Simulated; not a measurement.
# Ba2CuWN6, r2SCAN: a self-consistent calculation at fixed positions

Program: an electronic-structure code (development build), plane waves with its own PAW datasets. The cell is a known structure type with other elements put in, at an estimated volume. It was generated, and needn't be a real material.

## Input

Lengths are in Å, energies in eV and positions fractional. Keys for the starting density, mixing and convergence are left out.

```yaml
crystal:
  lattice:
    - [0.0, 5.628362, 0.0]
    - [5.628362, 0.0, 0.0]
    - [2.814181, 2.814181, -4.367943]
  atoms:
    - { symbol: Ba, position: [0.75, 0.25, 0.5] }
    - { symbol: Ba, position: [0.25, 0.75, 0.5] }
    - { symbol: Cu, position: [0.0, 0.0, 0.0] }
    - { symbol: W, position: [0.5, 0.5, 0.0] }
    - { symbol: "N", position: [0.238, 0.272, 0.0] }
    - { symbol: "N", position: [0.272, 0.762, 0.0] }
    - { symbol: "N", position: [0.762, 0.728, 0.0] }
    - { symbol: "N", position: [0.728, 0.238, 0.0] }
    - { symbol: "N", position: [0.28, 0.28, 0.44] }
    - { symbol: "N", position: [0.72, 0.72, 0.56] }
kpoints:
  mp_grid: { grid: [4, 4, 4], shift: [0.0, 0.0, 0.5] }
magnetization:
  spin_polarized: false
scf:
  occupations: { method: cold, width: 0.0638 }
  lower_state_search: "off"
hamiltonian:
  pseudopotentials: { kind: paw }
  xc: r2scan
basis:
  ecutwfc: 500
```

## Result

- Free energy: -31263.5077 eV per cell, -3126.3508 eV per atom (its zero depends on the PAW datasets)
- Energy extrapolated to zero smearing: -31263.5061 eV per cell
- Valence electrons: 83
- k-points at the start of the run: 12
- Spin: not polarised

Electrons near each atom are the smooth valence density's integral over a sphere (radii in Å: Ba 1.40, Cu 1.40, W 1.40, N 1.02). The spheres may overlap, only waves up to 11 Å⁻¹ are summed, and the values aren't ionic charges.

| Atom | Electrons |
|---|---|
| Ba 1 | 7.44 |
| Ba 2 | 7.44 |
| Cu 3 | 18.80 |
| W 4 | 13.64 |
| N 5 | 4.75 |
| N 6 | 4.75 |
| N 7 | 4.75 |
| N 8 | 4.75 |
| N 9 | 4.76 |
| N 10 | 4.76 |

Long-wave Fourier components of the smooth valence density, as its integral over the cell times exp(-iG·r), in electrons:

| h k l | d, Å | Re | Im |
|---|---|---|---|
| 0 1 0 | 4.731 | 4.20 | 0.00 |
| 0 1 1 | 4.731 | 4.20 | 0.00 |
| 1 0 0 | 4.731 | 4.20 | 0.00 |
| 1 0 1 | 4.731 | 4.20 | 0.00 |
| 0 0 1 | 4.368 | 23.7 | 0.00 |
| 1 1 1 | 3.980 | 22.8 | 0.00 |
| 1 -1 0 | 3.980 | 22.8 | 0.00 |
| 1 1 0 | 2.942 | 21.5 | 0.00 |
| 1 1 2 | 2.942 | 21.5 | 0.00 |
| 1 -1 1 | 2.942 | 21.5 | 0.00 |
| 1 -1 -1 | 2.942 | 21.5 | 0.00 |
| 0 2 1 | 2.814 | 20.7 | 0.00 |
| 2 0 1 | 2.814 | 20.7 | 0.00 |
| 0 1 2 | 2.586 | 10.2 | 0.00 |

This state isn't known to be the ground state.
